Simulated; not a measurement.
# Cs2Ni2Br6, a composed functional +U: a self-consistent calculation at fixed positions

Program: an electronic-structure code (development build), plane waves with its own PAW datasets. The cell is a slab in vacuum. It was generated, and needn't be a real material.

## Input

Lengths are in Å, energies in eV and positions fractional. Keys for the starting density, mixing and convergence are left out.

```yaml
crystal:
  lattice:
    - [7.41578, 0.0, 0.0]
    - [-3.648594, 6.521049, 0.0]
    - [0.0, 0.0, 21.73481226]
  atoms:
    - { symbol: Cs, position: [0.304349, 0.660264, 0.4528875], spin: 0.0 }
    - { symbol: Cs, position: [0.67293, 0.382315, 0.60892232], spin: 0.0 }
    - { symbol: Ni, position: [0.999072, 0.021266, 0.53232781], spin: 2.0 }
    - { symbol: Ni, position: [0.033412, 0.005974, 0.39107768], spin: 2.0 }
    - { symbol: Br, position: [0.132614, 0.296476, 0.5932912], spin: 0.0 }
    - { symbol: Br, position: [0.836374, 0.163804, 0.45797757], spin: 0.0 }
    - { symbol: Br, position: [0.669913, 0.819, 0.59928714], spin: 0.0 }
    - { symbol: Br, position: [0.835938, 0.681067, 0.44267514], spin: 0.0 }
    - { symbol: Br, position: [0.13002, 0.833919, 0.59469906], spin: 0.0 }
    - { symbol: Br, position: [0.254878, 0.118846, 0.45864355], spin: 0.0 }
kpoints:
  mp_grid: { grid: [3, 3, 1], shift: [0.0, 0.5, 0.0] }
magnetization:
  spin_polarized: true
scf:
  occupations: { method: gaussian, width: 0.0836 }
hamiltonian:
  pseudopotentials: { kind: paw }
  xc: { exchange: r2scan, correlation: pbesol }
  hubbard:
    projectors: all-electron-ortho-atomic
    sites: [{ species: Ni, l: d, u_eff: 5.54 }]
efield:
  axis: 3
  dipole_correction: true
  amplitude: 0.067
basis:
  ecutwfc: 500
```

## Result

- Free energy: -39892.3066 eV per cell, -3989.2307 eV per atom (its zero depends on the PAW datasets)
- Energy extrapolated to zero smearing: -39892.2976 eV per cell
- Valence electrons: 96
- k-points at the start of the run: 5
- Spin: collinear
- Total spin moment of the cell: about 0.0 μB

Electrons near each atom are the smooth valence density's integral over a sphere (radii in Å: Cs 1.40, Ni 1.38, Br 1.40). The spheres may overlap, only waves up to 11 Å⁻¹ are summed, and the values aren't ionic charges. The spin moments are the program's own, from other spheres that don't overlap.

| Atom | Electrons | Spin moment, μB |
|---|---|---|
| Cs 1 | 6.68 | 0.00 |
| Cs 2 | 6.69 | 0.00 |
| Ni 3 | 17.43 | 1.66 |
| Ni 4 | 17.45 | -1.27 |
| Br 5 | 6.25 | 0.02 |
| Br 6 | 6.15 | -0.02 |
| Br 7 | 6.09 | -0.11 |
| Br 8 | 6.15 | -0.02 |
| Br 9 | 6.12 | -0.07 |
| Br 10 | 6.50 | -0.03 |

Long-wave Fourier components of the smooth valence density, as the integral over the cell of the density times exp(-iG·r), in electrons:

| h k l | d, Å | Re | Im |
|---|---|---|---|
| 0 0 1 | 21.735 | -83.4 | 1.15 |
| 0 0 2 | 10.867 | 51.6 | -0.87 |
| 0 0 3 | 7.245 | -14.5 | -0.72 |
| 0 1 0 | 6.521 | 33.0 | -0.47 |
| 1 0 0 | 6.472 | 38.5 | -2.96 |
| 1 -1 0 | 6.421 | 36.1 | -1.58 |
| 0 1 1 | 6.246 | -28.1 | -7.40 |
| 0 1 -1 | 6.246 | -30.5 | 8.48 |
| 1 0 1 | 6.202 | -38.1 | -4.09 |
| 1 0 -1 | 6.202 | -29.8 | 10.2 |
| 1 -1 1 | 6.158 | -32.0 | -5.17 |
| 1 -1 -1 | 6.158 | -30.7 | 5.68 |
| 0 1 2 | 5.592 | 17.6 | 9.90 |
| 0 1 -2 | 5.592 | 21.7 | -11.5 |

This state isn't known to be the ground state.
